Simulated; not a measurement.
# W2Al2B2, HSE06: a self-consistent calculation at fixed positions

Program: an electronic-structure code (development build), plane waves with its own PAW datasets. The cell matches entry 4343329 of the Crystallography Open Database, at 1.010 times its volume per atom.

## Input

Lengths are in Å, energies in eV and positions fractional. Keys for the starting density, mixing and convergence are left out.

```yaml
crystal:
  lattice:
    - [3.212451, 0.0, 0.0]
    - [1.606225, -6.976514, 0.0]
    - [0.0, 0.0, -3.112513]
  atoms:
    - { symbol: W, position: [0.91002, 0.17996, 0.75] }
    - { symbol: W, position: [0.08998, 0.82004, 0.25] }
    - { symbol: Al, position: [0.30058, 0.39884, 0.25] }
    - { symbol: Al, position: [0.69942, 0.60116, 0.75] }
    - { symbol: B, position: [0.4645, 0.071, 0.25] }
    - { symbol: B, position: [0.5355, 0.929, 0.75] }
kpoints:
  mp_grid: { grid: [4, 2, 4], shift: [0, 0, 0] }
magnetization:
  spin_polarized: false
scf:
  occupations: { method: fermi_dirac }
hamiltonian:
  pseudopotentials: { kind: paw }
  xc: hse06
basis:
  ecutwfc: 420
```

## Result

The hybrid ran on the mesh above. Its free energy and density were then corrected to a 6×3×6 mesh, by adding the change that a PBE run showed between the two meshes.

- Free energy: -22161.2327 eV per cell, -3693.5388 eV per atom (its zero depends on the PAW datasets)
- Valence electrons: 40
- k-points at the start of the run: 18
- Spin: not polarised

Electrons near each atom are the smooth valence density's integral over a sphere (radii in Å: W 1.40, Al 1.40, B 1.15). The spheres may overlap, only waves up to 11 Å⁻¹ are summed, and the values aren't ionic charges.

| Atom | Electrons |
|---|---|
| W 1 | 12.75 |
| W 2 | 12.75 |
| Al 3 | 2.60 |
| Al 4 | 2.60 |
| B 5 | 3.32 |
| B 6 | 3.32 |

Long-wave Fourier components of the smooth valence density, as its integral over the cell times exp(-iG·r), in electrons:

| h k l | d, Å | Re | Im |
|---|---|---|---|
| 0 1 0 | 6.976 | 11.5 | 0.00 |
| 0 2 0 | 3.488 | -8.34 | 0.00 |
| 1 0 0 | 3.131 | 9.78 | 0.00 |
| 1 1 0 | 3.131 | 9.78 | 0.00 |
| 0 1 1 | 2.842 | 10.9 | 0.00 |
| 0 1 -1 | 2.842 | -10.9 | 0.00 |
| 1 -1 0 | 2.643 | -2.92 | 0.00 |
| 1 2 0 | 2.643 | -2.92 | 0.00 |
| 0 3 0 | 2.325 | -9.34 | 0.00 |
| 0 2 1 | 2.322 | 6.56 | 0.00 |
| 0 2 -1 | 2.322 | -6.56 | 0.00 |
| 1 0 1 | 2.207 | -5.26 | 0.00 |
| 1 0 -1 | 2.207 | 5.26 | 0.00 |
| 1 1 1 | 2.207 | 5.26 | 0.00 |

This state isn't known to be the ground state.
